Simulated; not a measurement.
# PbNCa3, HSE06: a self-consistent calculation at fixed positions

Program: an electronic-structure code (development build), plane waves with its own PAW datasets. The cell is a known structure type with other elements put in, at an estimated volume. It was generated, and needn't be a real material.

## Input

Lengths are in Å, energies in eV and positions fractional. Keys for the starting density, mixing and convergence are left out.

```yaml
crystal:
  lattice:
    - [4.950823, 0.0, 0.0]
    - [0.0, 4.950823, 0.0]
    - [0.0, 0.0, 4.950823]
  atoms:
    - { symbol: Pb, position: [0.5, 0.5, 0.5] }
    - { symbol: "N", position: [0.0, 0.0, 0.0] }
    - { symbol: Ca, position: [0.0, 0.5, 0.5] }
    - { symbol: Ca, position: [0.5, 0.0, 0.5] }
    - { symbol: Ca, position: [0.5, 0.5, 0.0] }
kpoints:
  mp_grid: { grid: [2, 2, 2], shift: [0, 0, 0] }
magnetization:
  spin_polarized: false
scf:
  occupations: { method: fermi_dirac }
hamiltonian:
  pseudopotentials: { kind: paw }
  xc: hse06
basis:
  ecutwfc: 420
```

## Result

The hybrid ran on the mesh above. Its free energy and density were then corrected to a 4×4×4 mesh, by adding the change that a PBE run showed between the two meshes.

- Free energy: -17736.6501 eV per cell, -3547.3300 eV per atom (its zero depends on the PAW datasets)
- Valence electrons: 49
- k-points at the start of the run: 4
- Spin: not polarised

Electrons near each atom are the smooth valence density's integral over a sphere (radii in Å: Pb 1.40, N 1.02, Ca 1.40). The spheres may overlap, only waves up to 11 Å⁻¹ are summed, and the values aren't ionic charges.

| Atom | Electrons |
|---|---|
| Pb 1 | 13.09 |
| N 2 | 4.27 |
| Ca 3 | 8.82 |
| Ca 4 | 8.82 |
| Ca 5 | 8.82 |

Long-wave Fourier components of the smooth valence density, as its integral over the cell times exp(-iG·r), in electrons:

| h k l | d, Å | Re | Im |
|---|---|---|---|
| 0 0 1 | 4.951 | -14.2 | 0.00 |
| 0 1 0 | 4.951 | -14.2 | 0.00 |
| 1 0 0 | 4.951 | -14.2 | 0.00 |
| 0 1 1 | 3.501 | 6.53 | 0.00 |
| 0 1 -1 | 3.501 | 6.53 | 0.00 |
| 1 0 1 | 3.501 | 6.53 | 0.00 |
| 1 0 -1 | 3.501 | 6.53 | 0.00 |
| 1 1 0 | 3.501 | 6.53 | 0.00 |
| 1 -1 0 | 3.501 | 6.53 | 0.00 |
| 1 1 1 | 2.858 | 12.3 | 0.00 |
| 1 1 -1 | 2.858 | 12.3 | 0.00 |
| 1 -1 1 | 2.858 | 12.3 | 0.00 |
| 1 -1 -1 | 2.858 | 12.3 | 0.00 |
| 0 0 2 | 2.475 | 22.5 | 0.00 |

This state isn't known to be the ground state.
